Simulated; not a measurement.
# BiEr, PBE: a self-consistent calculation at fixed positions

Program: an electronic-structure code (development build), plane waves with its own PAW datasets. The cell is strained, with displaced atoms. It was generated, and needn't be a real material.

## Input

Lengths are in Å, energies in eV and positions fractional. Keys for the starting density, mixing and convergence are left out.

```yaml
crystal:
  lattice:
    - [-0.023335, 3.056128, 2.994787]
    - [3.016072, -0.032182, 3.003634]
    - [2.992634, 3.041537, -0.008744]
  atoms:
    - { symbol: Bi, position: [0.982346, 0.017636, 0.951349] }
    - { symbol: Er, position: [0.39592, 0.527409, 0.541509], spin: 3.0 }
kpoints:
  mp_grid: { grid: [5, 5, 5], shift: [0.0, 0.0, 0.5] }
magnetization:
  spin_polarized: true
scf:
  occupations: { method: fermi_dirac }
hamiltonian:
  pseudopotentials: { kind: paw }
  xc: pbe
basis:
  ecutwfc: 420
```

## Result

- Free energy: -24484.6135 eV per cell, -12242.3067 eV per atom (its zero depends on the PAW datasets)
- Energy extrapolated to zero smearing: -24484.5537 eV per cell
- Valence electrons: 37
- k-points at the start of the run: 63
- Spin: collinear
- Total spin moment of the cell: about 2.7 μB

Electrons near each atom are the smooth valence density's integral over a sphere (radii in Å: Bi 1.40, Er 1.40). The spheres may overlap, only waves up to 11 Å⁻¹ are summed, and the values aren't ionic charges. The spin moments are the program's own, from other spheres that don't overlap.

| Atom | Electrons | Spin moment, μB |
|---|---|---|
| Bi 1 | 13.19 | 0.01 |
| Er 2 | 20.05 | 2.62 |

Long-wave Fourier components of the smooth valence density, as its integral over the cell times exp(-iG·r), in electrons:

| h k l | d, Å | Re | Im |
|---|---|---|---|
| 0 1 0 | 3.521 | -6.40 | 1.70 |
| 1 0 0 | 3.507 | -3.35 | -8.63 |
| 0 0 1 | 3.485 | -6.47 | 6.87 |
| 1 1 1 | 3.472 | -6.62 | -0.69 |
| 1 0 1 | 3.065 | 21.0 | 8.90 |
| 0 1 1 | 3.016 | 20.9 | -4.52 |
| 1 1 0 | 3.003 | 20.7 | 6.68 |
| 1 -1 0 | 2.166 | 12.4 | 9.27 |
| 0 1 -1 | 2.151 | 15.5 | -1.01 |
| 2 1 1 | 2.139 | 11.5 | 10.4 |
| 1 1 2 | 2.133 | 14.9 | 2.35 |
| 1 0 -1 | 2.128 | 11.4 | 7.72 |
| 1 2 1 | 2.128 | 15.6 | 1.46 |
| 1 -1 1 | 1.853 | -4.70 | -3.15 |

This state isn't known to be the ground state. An open f shell has many self-consistent states, and a run often ends in a higher one.
